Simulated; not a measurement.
# ScInAg2, PBE: a self-consistent calculation at fixed positions

Program: an electronic-structure code (development build), plane waves with its own PAW datasets. The cell is strained, with displaced atoms. It was generated, and needn't be a real material.

## Input

Lengths are in Å, energies in eV and positions fractional. Keys for the starting density, mixing and convergence are left out.

```yaml
crystal:
  lattice:
    - [-0.011592, 3.413971, 3.459227]
    - [3.487822, -0.018292, 3.465928]
    - [3.485432, 3.418281, -0.015902]
  atoms:
    - { symbol: Sc, position: [0.62004, 0.551946, 0.490229] }
    - { symbol: In, position: [0.995575, 0.998053, 0.050428] }
    - { symbol: Ag, position: [0.211923, 0.301001, 0.274001] }
    - { symbol: Ag, position: [0.828085, 0.65777, 0.785824] }
kpoints:
  mp_grid: { grid: [5, 5, 5], shift: [0.0, 0.5, 0.5] }
magnetization:
  spin_polarized: false
scf:
  occupations: { method: cold, width: 0.0104 }
  lower_state_search: "off"
hamiltonian:
  pseudopotentials: { kind: paw }
  xc: pbe
basis:
  ecutwfc: 420
```

## Result

- Free energy: -22914.4217 eV per cell, -5728.6054 eV per atom (its zero depends on the PAW datasets)
- Energy extrapolated to zero smearing: -22914.4217 eV per cell
- Valence electrons: 62
- k-points at the start of the run: 63
- Spin: not polarised

Electrons near each atom are the smooth valence density's integral over a sphere (radii in Å: Sc 1.40, In 1.40, Ag 1.40). The spheres may overlap, only waves up to 11 Å⁻¹ are summed, and the values aren't ionic charges.

| Atom | Electrons |
|---|---|
| Sc 1 | 9.70 |
| In 2 | 11.55 |
| Ag 3 | 18.18 |
| Ag 4 | 18.19 |

Long-wave Fourier components of the smooth valence density, as the integral over the cell of the density times exp(-iG·r), in electrons:

| h k l | d, Å | Re | Im |
|---|---|---|---|
| 0 1 0 | 4.009 | -10.9 | 0.94 |
| 0 0 1 | 4.005 | 2.24 | -3.62 |
| 1 0 0 | 3.998 | 14.3 | 4.27 |
| 1 1 1 | 3.980 | 6.38 | 3.79 |
| 0 1 1 | 3.492 | -10.5 | -2.93 |
| 1 1 0 | 3.470 | -15.9 | -6.05 |
| 1 0 1 | 3.425 | -10.7 | 0.92 |
| 1 0 -1 | 2.465 | 29.4 | -0.41 |
| 1 2 1 | 2.458 | 25.6 | -7.69 |
| 1 -1 0 | 2.450 | 24.8 | -5.71 |
| 0 1 -1 | 2.446 | 28.3 | 5.81 |
| 1 1 2 | 2.440 | 27.6 | -15.3 |
| 2 1 1 | 2.430 | 23.8 | -12.5 |
| 1 -1 -1 | 2.104 | -11.6 | 4.55 |

This state isn't known to be the ground state.
